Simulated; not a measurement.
# YSbNi, a composed functional: a self-consistent calculation at fixed positions

Program: an electronic-structure code (development build), plane waves with its own PAW datasets. The cell is a known structure type with other elements put in, then strained and with its atoms displaced. It was generated, and needn't be a real material.

## Input

Lengths are in Å, energies in eV and positions fractional. Keys for the starting density, mixing and convergence are left out.

```yaml
crystal:
  lattice:
    - [-0.015386, 3.131557, 3.190431]
    - [3.153606, 0.033615, 3.141429]
    - [3.176949, 3.105899, 0.010272]
  atoms:
    - { symbol: "Y", position: [0.496821, 0.560736, 0.453154] }
    - { symbol: Sb, position: [0.019851, 0.9818, 0.981263] }
    - { symbol: Ni, position: [0.309991, 0.221826, 0.248267] }
kpoints:
  mp_grid: { grid: [5, 5, 5], shift: [0.0, 0.5, 0.5] }
magnetization:
  spin_polarized: false
scf:
  occupations: { method: fermi_dirac }
  lower_state_search: "off"
hamiltonian:
  pseudopotentials: { kind: paw }
  xc: { exchange: rpbe, correlation: lyp }
basis:
  ecutwfc: 420
```

## Result

- Free energy: -16190.4177 eV per cell, -5396.8059 eV per atom (its zero depends on the PAW datasets)
- Energy extrapolated to zero smearing: -16190.4156 eV per cell
- Valence electrons: 44
- k-points at the start of the run: 63
- Spin: not polarised

Electrons near each atom are the smooth valence density's integral over a sphere (radii in Å: Y 1.40, Sb 1.40, Ni 1.38). The spheres may overlap, only waves up to 11 Å⁻¹ are summed, and the values aren't ionic charges.

| Atom | Electrons |
|---|---|
| Y 1 | 9.14 |
| Sb 2 | 13.37 |
| Ni 3 | 17.92 |

Long-wave Fourier components of the smooth valence density, as the integral over the cell of the density times exp(-iG·r), in electrons:

| h k l | d, Å | Re | Im |
|---|---|---|---|
| 1 0 0 | 3.666 | -1.73 | -15.3 |
| 1 1 1 | 3.643 | 6.62 | 16.2 |
| 0 0 1 | 3.626 | 4.21 | -15.5 |
| 0 1 0 | 3.590 | 6.92 | -11.0 |
| 0 1 1 | 3.173 | 0.90 | -0.98 |
| 1 1 0 | 3.160 | 0.81 | 0.70 |
| 1 0 1 | 3.102 | 1.41 | 6.62 |
| 1 0 -1 | 2.253 | 20.6 | -6.94 |
| 2 1 1 | 2.235 | 19.8 | -6.43 |
| 1 2 1 | 2.225 | 20.9 | -0.16 |
| 1 1 2 | 2.221 | 21.0 | 0.21 |
| 1 -1 0 | 2.215 | 19.2 | -6.23 |
| 0 1 -1 | 2.193 | 20.2 | -0.22 |
| 2 1 0 | 1.919 | 8.49 | 8.55 |

This state isn't known to be the ground state. Spin polarisation was switched off, and a magnetic state may lie much lower.
